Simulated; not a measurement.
# Ru2Si2Ho, PBE +U: a self-consistent calculation at fixed positions

Program: an electronic-structure code (development build), plane waves with its own PAW datasets. The cell matches entry 1538184 of the Crystallography Open Database, at 1.028 times its volume per atom.

## Input

Lengths are in Å, energies in eV and positions fractional. Keys for the starting density, mixing and convergence are left out.

```yaml
crystal:
  lattice:
    - [-2.09312699, 2.09312699, 4.80154712]
    - [2.09312699, -2.09312699, 4.80154712]
    - [2.09312699, 2.09312699, -4.80154712]
  atoms:
    - { symbol: Ru, position: [0.75, 0.25, 0.5] }
    - { symbol: Ru, position: [0.25, 0.75, 0.5] }
    - { symbol: Si, position: [0.369, 0.369, 0.0] }
    - { symbol: Si, position: [0.631, 0.631, 0.0] }
    - { symbol: Ho, position: [0.0, 0.0, 0.0] }
kpoints:
  mp_grid: { grid: [5, 5, 6], shift: [0.0, 0.0, 0.5] }
magnetization:
  spin_polarized: true
scf:
  occupations: { method: fermi_dirac, width: 0.0157 }
hamiltonian:
  pseudopotentials: { kind: paw }
  xc: pbe
  hubbard:
    projectors: all-electron-ortho-atomic
    sites:
      - { species: Ho, l: f, u_eff: 5.67 }
      - { species: Ru, l: d, u_eff: 1.82 }
basis:
  ecutwfc: 420
```

## Result

- Free energy: -24348.7711 eV per cell, -4869.7542 eV per atom (its zero depends on the PAW datasets)
- Energy extrapolated to zero smearing: -24348.7703 eV per cell
- Valence electrons: 61
- k-points at the start of the run: 75 (the crystal's symmetry wasn't imposed)
- Spin: collinear
- Total spin moment of the cell: about 4.1 μB

Electrons near each atom are the smooth valence density's integral over a sphere (radii in Å: Ru 1.40, Si 1.40, Ho 1.40). The spheres may overlap, only waves up to 11 Å⁻¹ are summed, and the values aren't ionic charges. The spin moments are the program's own, from other spheres that don't overlap.

| Atom | Electrons | Spin moment, μB |
|---|---|---|
| Ru 1 | 15.49 | -0.01 |
| Ru 2 | 15.49 | -0.01 |
| Si 3 | 3.92 | 0.00 |
| Si 4 | 3.92 | 0.00 |
| Ho 5 | 18.69 | 4.05 |

Long-wave Fourier components of the smooth valence density, as its integral over the cell times exp(-iG·r), in electrons:

| h k l | d, Å | Re | Im |
|---|---|---|---|
| 1 1 -1 | 4.801 | -9.47 | 0.00 |
| 0 1 0 | 3.837 | 13.0 | 0.00 |
| 0 1 -1 | 3.837 | 13.0 | 0.00 |
| 1 0 0 | 3.837 | 13.0 | 0.00 |
| 1 0 -1 | 3.837 | 13.0 | 0.00 |
| 0 0 1 | 2.960 | -3.88 | 0.00 |
| 1 -1 0 | 2.960 | -3.90 | 0.00 |
| 1 2 -2 | 2.543 | 12.7 | 0.00 |
| 1 2 -1 | 2.543 | 12.7 | 0.00 |
| 2 1 -2 | 2.543 | 12.7 | 0.00 |
| 2 1 -1 | 2.543 | 12.7 | 0.00 |
| 0 2 -1 | 2.520 | 27.6 | 0.00 |
| 1 1 0 | 2.520 | 27.6 | 0.00 |
| 1 1 -2 | 2.520 | 27.6 | 0.00 |

This state isn't known to be the ground state. An open f shell has many self-consistent states, and a run often ends in a higher one.
